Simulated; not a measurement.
# DyAg2, a composed functional: a self-consistent calculation at fixed positions

Program: an electronic-structure code (development build), plane waves with its own PAW datasets. The cell is a known structure type with other elements put in, at an estimated volume. It was generated, and needn't be a real material.

## Input

Lengths are in Å, energies in eV and positions fractional. Keys for the starting density, mixing and convergence are left out.

```yaml
crystal:
  lattice:
    - [0.0, 3.786829, 0.0]
    - [3.786829, 0.0, 0.0]
    - [1.893414, 1.893414, -4.598292]
  atoms:
    - { symbol: Dy, position: [0.0, 0.0, 0.0] }
    - { symbol: Ag, position: [0.33, 0.33, 0.34] }
    - { symbol: Ag, position: [0.67, 0.67, 0.66] }
kpoints:
  mp_grid: { grid: [5, 5, 4], shift: [0.0, 0.0, 0.0] }
magnetization:
  spin_polarized: false
scf:
  occupations: { method: methfessel_paxton, width: 0.1021 }
  lower_state_search: "off"
hamiltonian:
  pseudopotentials: { kind: paw }
  xc: { exchange: { pbe: 0.6, rpbe: 0.4 }, correlation: lda }
basis:
  ecutwfc: 420
```

## Result

- Free energy: -25977.4258 eV per cell, -8659.1419 eV per atom (its zero depends on the PAW datasets)
- Energy extrapolated to zero smearing: -25977.4217 eV per cell
- Valence electrons: 58
- k-points at the start of the run: 33
- Spin: not polarised

Electrons near each atom are the smooth valence density's integral over a sphere (radii in Å: Dy 1.40, Ag 1.40). The spheres may overlap, only waves up to 11 Å⁻¹ are summed, and the values aren't ionic charges.

| Atom | Electrons |
|---|---|
| Dy 1 | 17.93 |
| Ag 2 | 18.14 |
| Ag 3 | 18.14 |

Long-wave Fourier components of the smooth valence density, as its integral over the cell times exp(-iG·r), in electrons:

| h k l | d, Å | Re | Im |
|---|---|---|---|
| 0 0 1 | 4.598 | -1.00 | 0.00 |
| 0 1 0 | 3.502 | 0.49 | 0.00 |
| 0 1 1 | 3.502 | 0.48 | 0.00 |
| 1 0 0 | 3.502 | 0.49 | 0.00 |
| 1 0 1 | 3.502 | 0.48 | 0.00 |
| 1 1 1 | 2.678 | 34.8 | 0.00 |
| 1 -1 0 | 2.678 | 34.8 | 0.00 |
| 0 1 -1 | 2.383 | 31.1 | 0.00 |
| 1 0 -1 | 2.383 | 31.1 | 0.00 |
| 0 1 2 | 2.383 | 31.1 | 0.00 |
| 1 0 2 | 2.383 | 31.1 | 0.00 |
| 1 1 0 | 2.314 | -0.38 | 0.00 |
| 1 1 2 | 2.314 | -0.38 | 0.00 |
| 1 -1 1 | 2.314 | -0.38 | 0.00 |

A later search on this cell and these settings reached a state 35 meV per atom lower, so the state above isn't the ground state.
